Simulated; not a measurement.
# LuPb2, a composed functional: a self-consistent calculation at fixed positions

Program: an electronic-structure code (development build), plane waves with its own PAW datasets. The cell is strained, with displaced atoms. It was generated, and needn't be a real material.

## Input

Lengths are in Å, energies in eV and positions fractional. Keys for the starting density, mixing and convergence are left out.

```yaml
crystal:
  lattice:
    - [0.001035, 3.707153, -0.054988]
    - [3.681922, 0.001035, 0.002847]
    - [1.836439, 1.951425, -6.800814]
  atoms:
    - { symbol: Lu, position: [0.001548, 0.997876, 0.001028] }
    - { symbol: Pb, position: [0.324762, 0.336961, 0.332476] }
    - { symbol: Pb, position: [0.66045, 0.668614, 0.665527] }
kpoints:
  mp_grid: { grid: [5, 5, 3], shift: [0.5, 0.5, 0.5] }
magnetization:
  spin_polarized: false
scf:
  occupations: { method: gaussian, width: 0.0294 }
  lower_state_search: "off"
hamiltonian:
  pseudopotentials: { kind: paw }
  xc: { exchange: r2scan, correlation: pbe }
basis:
  ecutwfc: 500
```

## Result

- Free energy: -38579.7305 eV per cell, -12859.9102 eV per atom (its zero depends on the PAW datasets)
- Energy extrapolated to zero smearing: -38579.7299 eV per cell
- Valence electrons: 53
- k-points at the start of the run: 38
- Spin: not polarised

Electrons near each atom are the smooth valence density's integral over a sphere (radii in Å: Lu 1.40, Pb 1.40). The spheres may overlap, only waves up to 11 Å⁻¹ are summed, and the values aren't ionic charges.

| Atom | Electrons |
|---|---|
| Lu 1 | 22.67 |
| Pb 2 | 11.97 |
| Pb 3 | 11.97 |

Long-wave Fourier components of the smooth valence density, as its integral over the cell times exp(-iG·r), in electrons:

| h k l | d, Å | Re | Im |
|---|---|---|---|
| 0 0 1 | 6.772 | 10.6 | -0.22 |
| 1 0 1 | 3.602 | 9.78 | -0.78 |
| 0 1 0 | 3.554 | 9.74 | 0.41 |
| 0 1 1 | 3.552 | 9.93 | 0.23 |
| 1 0 0 | 3.548 | 9.95 | -0.59 |
| 0 0 2 | 3.386 | 9.87 | -0.34 |
| 1 0 2 | 2.906 | 31.2 | 0.47 |
| 0 1 -1 | 2.856 | 30.8 | 0.00 |
| 0 1 2 | 2.851 | 30.7 | -0.07 |
| 1 0 -1 | 2.824 | 30.5 | 0.50 |
| 1 1 1 | 2.613 | 28.3 | 0.40 |
| 1 -1 0 | 2.611 | 28.3 | 0.46 |
| 1 -1 1 | 2.454 | 9.24 | -0.85 |
| 1 1 2 | 2.454 | 9.12 | -0.38 |

This state isn't known to be the ground state.
